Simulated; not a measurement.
# Fe2Al2, PBE: a self-consistent calculation at fixed positions

Program: an electronic-structure code (development build), plane waves with its own PAW datasets. The cell is strained, with displaced atoms. It was generated, and needn't be a real material.

## Input

Lengths are in Å, energies in eV and positions fractional. Keys for the starting density, mixing and convergence are left out.

```yaml
crystal:
  lattice:
    - [2.917667, 0.003583, -2.921996]
    - [0.000576, 2.924022, -0.003006]
    - [2.923991, -0.00243, 2.92832]
  atoms:
    - { symbol: Fe, position: [0.997737, 0.519108, 0.514143] }
    - { symbol: Fe, position: [0.497502, 0.526699, 0.984718] }
    - { symbol: Al, position: [0.013307, 0.98302, 0.995775] }
    - { symbol: Al, position: [0.488451, 0.014545, 0.489108] }
kpoints:
  mp_grid: { grid: [4, 6, 4], shift: [0.0, 0.5, 0.0] }
magnetization:
  spin_polarized: false
scf:
  occupations: { method: fermi_dirac }
  lower_state_search: "off"
hamiltonian:
  pseudopotentials: { kind: paw }
  xc: pbe
basis:
  ecutwfc: 420
```

## Result

- Free energy: -10037.0825 eV per cell, -2509.2706 eV per atom (its zero depends on the PAW datasets)
- Energy extrapolated to zero smearing: -10036.9853 eV per cell
- Valence electrons: 38
- k-points at the start of the run: 48
- Spin: not polarised

Electrons near each atom are the smooth valence density's integral over a sphere (radii in Å: Fe 1.40, Al 1.40). The spheres may overlap, only waves up to 11 Å⁻¹ are summed, and the values aren't ionic charges.

| Atom | Electrons |
|---|---|
| Fe 1 | 15.97 |
| Fe 2 | 15.98 |
| Al 3 | 2.60 |
| Al 4 | 2.59 |

Long-wave Fourier components of the smooth valence density, as its integral over the cell times exp(-iG·r), in electrons:

| h k l | d, Å | Re | Im |
|---|---|---|---|
| 0 0 1 | 4.138 | 0.00 | 2.42 |
| 1 0 0 | 4.129 | 0.00 | -0.24 |
| 1 0 -1 | 2.925 | -21.6 | -0.33 |
| 0 1 0 | 2.924 | -21.4 | 3.29 |
| 1 0 1 | 2.921 | -21.6 | -0.37 |
| 0 1 -1 | 2.389 | 0.34 | 2.30 |
| 1 1 0 | 2.388 | -0.05 | -0.43 |
| 0 1 1 | 2.387 | -0.20 | -1.31 |
| 1 -1 0 | 2.384 | -0.08 | 0.44 |
| 1 1 -1 | 2.070 | 16.8 | -2.26 |
| 0 0 2 | 2.069 | 16.8 | 0.10 |
| 1 1 1 | 2.067 | 16.9 | -2.16 |
| 1 -1 1 | 2.066 | 16.7 | 2.76 |
| 1 -1 -1 | 2.066 | 16.8 | 2.67 |

This state isn't known to be the ground state.
